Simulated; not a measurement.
# O4BBrBi2, PBEsol: a self-consistent calculation at fixed positions

Program: an electronic-structure code (development build), plane waves with its own PAW datasets. The cell is a known structure type with other elements put in, then strained and with its atoms displaced. It was generated, and needn't be a real material.

## Input

Lengths are in Å, energies in eV and positions fractional. Keys for the starting density, mixing and convergence are left out.

```yaml
crystal:
  lattice:
    - [3.598761, 0.002211, 0.074155]
    - [0.002211, 3.593293, 0.030468]
    - [0.171166, 0.070327, 8.22469]
  atoms:
    - { symbol: O, position: [0.446712, 0.012373, 0.836403] }
    - { symbol: O, position: [0.033498, 0.476759, 0.843647] }
    - { symbol: O, position: [0.477508, 0.99503, 0.156483] }
    - { symbol: O, position: [0.023897, 0.494675, 0.145237] }
    - { symbol: B, position: [0.016846, 0.01643, 0.984603] }
    - { symbol: Br, position: [0.990396, 0.998865, 0.484481] }
    - { symbol: Bi, position: [0.513193, 0.527432, 0.723029] }
    - { symbol: Bi, position: [0.451965, 0.513538, 0.281649] }
kpoints:
  mp_grid: { grid: [5, 5, 3], shift: [0.5, 0.5, 0.0] }
magnetization:
  spin_polarized: false
scf:
  occupations: { method: fermi_dirac, width: 0.0427 }
  lower_state_search: "off"
hamiltonian:
  pseudopotentials: { kind: paw }
  xc: pbesol
basis:
  ecutwfc: 420
```

## Result

- Free energy: -29607.6026 eV per cell, -3700.9503 eV per atom (its zero depends on the PAW datasets)
- Energy extrapolated to zero smearing: -29607.6003 eV per cell
- Valence electrons: 64
- k-points at the start of the run: 38
- Spin: not polarised

Electrons near each atom are the smooth valence density's integral over a sphere (radii in Å: O 0.95, B 1.15, Br 1.40, Bi 1.40). The spheres may overlap, only waves up to 11 Å⁻¹ are summed, and the values aren't ionic charges.

| Atom | Electrons |
|---|---|
| O 1 | 5.76 |
| O 2 | 5.73 |
| O 3 | 5.69 |
| O 4 | 5.67 |
| B 5 | 1.87 |
| Br 6 | 6.24 |
| Bi 7 | 13.35 |
| Bi 8 | 13.31 |

Long-wave Fourier components of the smooth valence density, as its integral over the cell times exp(-iG·r), in electrons:

| h k l | d, Å | Re | Im |
|---|---|---|---|
| 0 0 1 | 8.219 | 4.34 | 0.02 |
| 0 0 2 | 4.109 | -20.7 | 1.21 |
| 1 0 0 | 3.596 | -12.8 | -5.91 |
| 0 1 0 | 3.593 | -13.2 | 1.14 |
| 1 0 1 | 3.346 | -0.57 | -2.50 |
| 0 1 1 | 3.313 | 0.85 | -1.34 |
| 0 1 -1 | 3.272 | 0.55 | -0.89 |
| 1 0 -1 | 3.246 | 3.68 | -1.72 |
| 1 0 2 | 2.764 | 19.0 | 3.22 |
| 0 0 3 | 2.740 | -10.1 | -2.23 |
| 0 1 2 | 2.728 | 16.3 | -1.11 |
| 0 1 -2 | 2.682 | 13.8 | -1.54 |
| 1 0 -2 | 2.652 | 14.3 | 2.29 |
| 1 1 0 | 2.543 | -0.31 | -1.28 |

This state isn't known to be the ground state.
